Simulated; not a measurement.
# Li6RhP2, a composed functional: a self-consistent calculation at fixed positions

Program: an electronic-structure code (development build), plane waves with its own PAW datasets. The cell is a known structure type with other elements put in, at an estimated volume. It was generated, and needn't be a real material.

## Input

Lengths are in Å, energies in eV and positions fractional. Keys for the starting density, mixing and convergence are left out.

```yaml
crystal:
  lattice:
    - [3.230887, 5.596058, 0.0]
    - [-3.230887, 5.596058, 0.0]
    - [0.0, 0.0, 3.213222]
  atoms:
    - { symbol: Li, position: [0.242, 0.758, 0.0] }
    - { symbol: Li, position: [0.758, 0.0, 0.0] }
    - { symbol: Li, position: [0.0, 0.242, 0.0] }
    - { symbol: Li, position: [0.6068, 0.3932, 0.5] }
    - { symbol: Li, position: [0.3932, 0.0, 0.5] }
    - { symbol: Li, position: [0.0, 0.6068, 0.5] }
    - { symbol: Rh, position: [0.0, 0.0, 0.5] }
    - { symbol: P, position: [0.3333, 0.3334, 0.0] }
    - { symbol: P, position: [0.6667, 0.6666, 0.0] }
kpoints:
  mp_grid: { grid: [2, 2, 4], shift: [0, 0, 0] }
magnetization:
  spin_polarized: false
scf:
  occupations: { method: fermi_dirac }
hamiltonian:
  pseudopotentials: { kind: paw }
  xc:
    exchange: pbe
    correlation: pbe
    exx: { coeff: 0.367, omega: 0.195 }
basis:
  ecutwfc: 420
```

## Result

The hybrid ran on the mesh above. Its free energy and density were then corrected to a 3×3×6 mesh, by adding the change that a PBE run showed between the two meshes.

- Free energy: -9148.0384 eV per cell, -1016.4487 eV per atom (its zero depends on the PAW datasets)
- Valence electrons: 45
- k-points at the start of the run: 9
- Spin: not polarised

Electrons near each atom are the smooth valence density's integral over a sphere (radii in Å: Li 1.40, Rh 1.40, P 1.39). The spheres may overlap, only waves up to 11 Å⁻¹ are summed, and the values aren't ionic charges.

| Atom | Electrons |
|---|---|
| Li 1 | 3.49 |
| Li 2 | 3.49 |
| Li 3 | 3.49 |
| Li 4 | 3.00 |
| Li 5 | 2.99 |
| Li 6 | 3.00 |
| Rh 7 | 16.54 |
| P 8 | 4.34 |
| P 9 | 4.34 |

Long-wave Fourier components of the smooth valence density, as its integral over the cell times exp(-iG·r), in electrons:

| h k l | d, Å | Re | Im |
|---|---|---|---|
| 0 1 0 | 5.596 | 12.4 | 0.00 |
| 1 1 0 | 5.596 | 12.5 | 0.00 |
| 1 0 0 | 5.596 | 12.5 | 0.00 |
| 1 2 0 | 3.231 | 11.3 | -0.65 |
| 1 -1 0 | 3.231 | 11.3 | -0.65 |
| 2 1 0 | 3.231 | 11.3 | 0.65 |
| 0 0 1 | 3.213 | -7.09 | 0.00 |
| 0 2 0 | 2.798 | 9.61 | 0.00 |
| 2 2 0 | 2.798 | 9.61 | 0.00 |
| 2 0 0 | 2.798 | 9.61 | 0.00 |
| 0 1 1 | 2.787 | -8.69 | 0.00 |
| 0 1 -1 | 2.787 | -8.69 | 0.00 |
| 1 1 1 | 2.787 | -8.69 | 0.00 |
| 1 1 -1 | 2.787 | -8.69 | 0.00 |

This state isn't known to be the ground state.
